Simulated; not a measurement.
# HgLu, PBEsol: a self-consistent calculation at fixed positions

Program: an electronic-structure code (development build), plane waves with its own PAW datasets. The cell is a known structure type with other elements put in, then strained and with its atoms displaced. It was generated, and needn't be a real material.

## Input

Lengths are in Å, energies in eV and positions fractional. Keys for the starting density, mixing and convergence are left out.

```yaml
crystal:
  lattice:
    - [3.581243, -0.014334, 0.024581]
    - [-0.014334, 3.572429, 0.031415]
    - [0.024581, 0.031415, 3.648425]
  atoms:
    - { symbol: Hg, position: [0.487846, 0.491557, 0.499183] }
    - { symbol: Lu, position: [0.991446, 0.024286, 0.972309] }
kpoints:
  mp_grid: { grid: [5, 5, 5], shift: [0.5, 0.0, 0.5] }
magnetization:
  spin_polarized: false
scf:
  occupations: { method: fermi_dirac, width: 0.0594 }
  lower_state_search: "off"
hamiltonian:
  pseudopotentials: { kind: paw }
  xc: pbesol
basis:
  ecutwfc: 420
```

## Result

- Free energy: -28280.5619 eV per cell, -14140.2810 eV per atom (its zero depends on the PAW datasets)
- Energy extrapolated to zero smearing: -28280.5569 eV per cell
- Valence electrons: 45
- k-points at the start of the run: 63
- Spin: not polarised

Electrons near each atom are the smooth valence density's integral over a sphere (radii in Å: Hg 1.40, Lu 1.40). The spheres may overlap, only waves up to 11 Å⁻¹ are summed, and the values aren't ionic charges.

| Atom | Electrons |
|---|---|
| Hg 1 | 18.76 |
| Lu 2 | 22.82 |

Long-wave Fourier components of the smooth valence density, as its integral over the cell times exp(-iG·r), in electrons:

| h k l | d, Å | Re | Im |
|---|---|---|---|
| 0 0 1 | 3.648 | 4.26 | 3.22 |
| 1 0 0 | 3.581 | 4.56 | -0.08 |
| 0 1 0 | 3.572 | 4.33 | -3.62 |
| 0 1 1 | 2.575 | 26.3 | 0.96 |
| 1 0 1 | 2.573 | 25.8 | 4.38 |
| 1 -1 0 | 2.539 | 25.6 | 3.39 |
| 1 0 -1 | 2.538 | 25.8 | -1.09 |
| 0 1 -1 | 2.530 | 25.1 | -4.40 |
| 1 1 0 | 2.519 | 25.6 | -0.15 |
| 1 1 1 | 2.094 | 5.04 | -0.11 |
| 1 -1 -1 | 2.087 | 5.00 | 0.28 |
| 1 -1 1 | 2.081 | 4.07 | 4.65 |
| 1 1 -1 | 2.052 | 4.58 | -4.47 |
| 0 0 2 | 1.824 | 17.2 | 3.92 |

This state isn't known to be the ground state.
